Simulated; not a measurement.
# V4Ge2O8, PBE +U: a self-consistent calculation at fixed positions

Program: an electronic-structure code (development build), plane waves with its own PAW datasets. The cell is a known structure type with other elements put in, at an estimated volume. It was generated, and needn't be a real material.

## Input

Lengths are in Å, energies in eV and positions fractional. Keys for the starting density, mixing and convergence are left out.

```yaml
crystal:
  lattice:
    - [0.0, 4.16383762, 4.16383762]
    - [4.16383762, 0.0, 4.16383762]
    - [4.16383762, 4.16383762, 0.0]
  atoms:
    - { symbol: V, position: [0.625, 0.625, 0.625], spin: 2.0 }
    - { symbol: V, position: [0.125, 0.625, 0.625], spin: 2.0 }
    - { symbol: V, position: [0.625, 0.625, 0.125], spin: 2.0 }
    - { symbol: V, position: [0.625, 0.125, 0.625], spin: 2.0 }
    - { symbol: Ge, position: [0.0, 0.0, 0.0] }
    - { symbol: Ge, position: [0.25, 0.25, 0.25] }
    - { symbol: O, position: [0.3685, 0.3685, 0.3685] }
    - { symbol: O, position: [0.3555, 0.8815, 0.8815] }
    - { symbol: O, position: [0.3685, 0.3685, 0.8945] }
    - { symbol: O, position: [0.8815, 0.3555, 0.8815] }
    - { symbol: O, position: [0.8945, 0.3685, 0.3685] }
    - { symbol: O, position: [0.8815, 0.8815, 0.8815] }
    - { symbol: O, position: [0.3685, 0.8945, 0.3685] }
    - { symbol: O, position: [0.8815, 0.8815, 0.3555] }
kpoints:
  mp_grid: { grid: [4, 4, 4], shift: [0.0, 0.0, 0.0] }
magnetization:
  spin_polarized: true
scf:
  occupations: { method: fermi_dirac }
hamiltonian:
  pseudopotentials: { kind: paw }
  xc: pbe
  hubbard:
    projectors: all-electron-ortho-atomic
    sites: [{ species: V, l: d, u_eff: 5.64 }]
basis:
  ecutwfc: 420
```

## Result

- Free energy: -24773.8846 eV per cell, -1769.5632 eV per atom (its zero depends on the PAW datasets)
- Energy extrapolated to zero smearing: -24773.8846 eV per cell
- Valence electrons: 128
- k-points at the start of the run: 36 (the crystal's symmetry wasn't imposed)
- Spin: collinear
- Total spin moment of the cell: about 0.0 μB

Electrons near each atom are the smooth valence density's integral over a sphere (radii in Å: V 1.40, Ge 1.40, O 0.95). The spheres may overlap, only waves up to 11 Å⁻¹ are summed, and the values aren't ionic charges. The spin moments are the program's own, from other spheres that don't overlap.

| Atom | Electrons | Spin moment, μB |
|---|---|---|
| V 1 | 12.31 | -2.25 |
| V 2 | 12.31 | -2.25 |
| V 3 | 12.31 | 2.25 |
| V 4 | 12.31 | 2.25 |
| Ge 5 | 15.59 | 0.00 |
| Ge 6 | 15.59 | 0.00 |
| O 7 | 5.87 | 0.00 |
| O 8 | 5.87 | 0.00 |
| O 9 | 5.87 | 0.00 |
| O 10 | 5.87 | 0.00 |
| O 11 | 5.87 | 0.00 |
| O 12 | 5.87 | 0.00 |
| O 13 | 5.87 | 0.00 |
| O 14 | 5.87 | 0.00 |

Long-wave Fourier components of the smooth valence density, as its integral over the cell times exp(-iG·r), in electrons:

| h k l | d, Å | Re | Im |
|---|---|---|---|
| 0 0 1 | 4.808 | -1.54 | 1.54 |
| 0 1 0 | 4.808 | -1.54 | 1.54 |
| 1 0 0 | 4.808 | -1.54 | 1.54 |
| 1 1 1 | 4.808 | -1.54 | -1.54 |
| 0 1 -1 | 2.944 | 19.0 | 0.00 |
| 1 0 -1 | 2.944 | 19.0 | 0.00 |
| 1 1 2 | 2.944 | 19.0 | 0.00 |
| 1 2 1 | 2.944 | 19.0 | 0.00 |
| 1 -1 0 | 2.944 | 19.0 | 0.00 |
| 2 1 1 | 2.944 | 19.0 | 0.00 |
| 0 1 2 | 2.511 | 19.4 | 19.4 |
| 0 2 1 | 2.511 | 19.4 | 19.4 |
| 1 0 2 | 2.511 | 19.4 | 19.4 |
| 1 1 -1 | 2.511 | 19.4 | -19.4 |

This state isn't known to be the ground state.
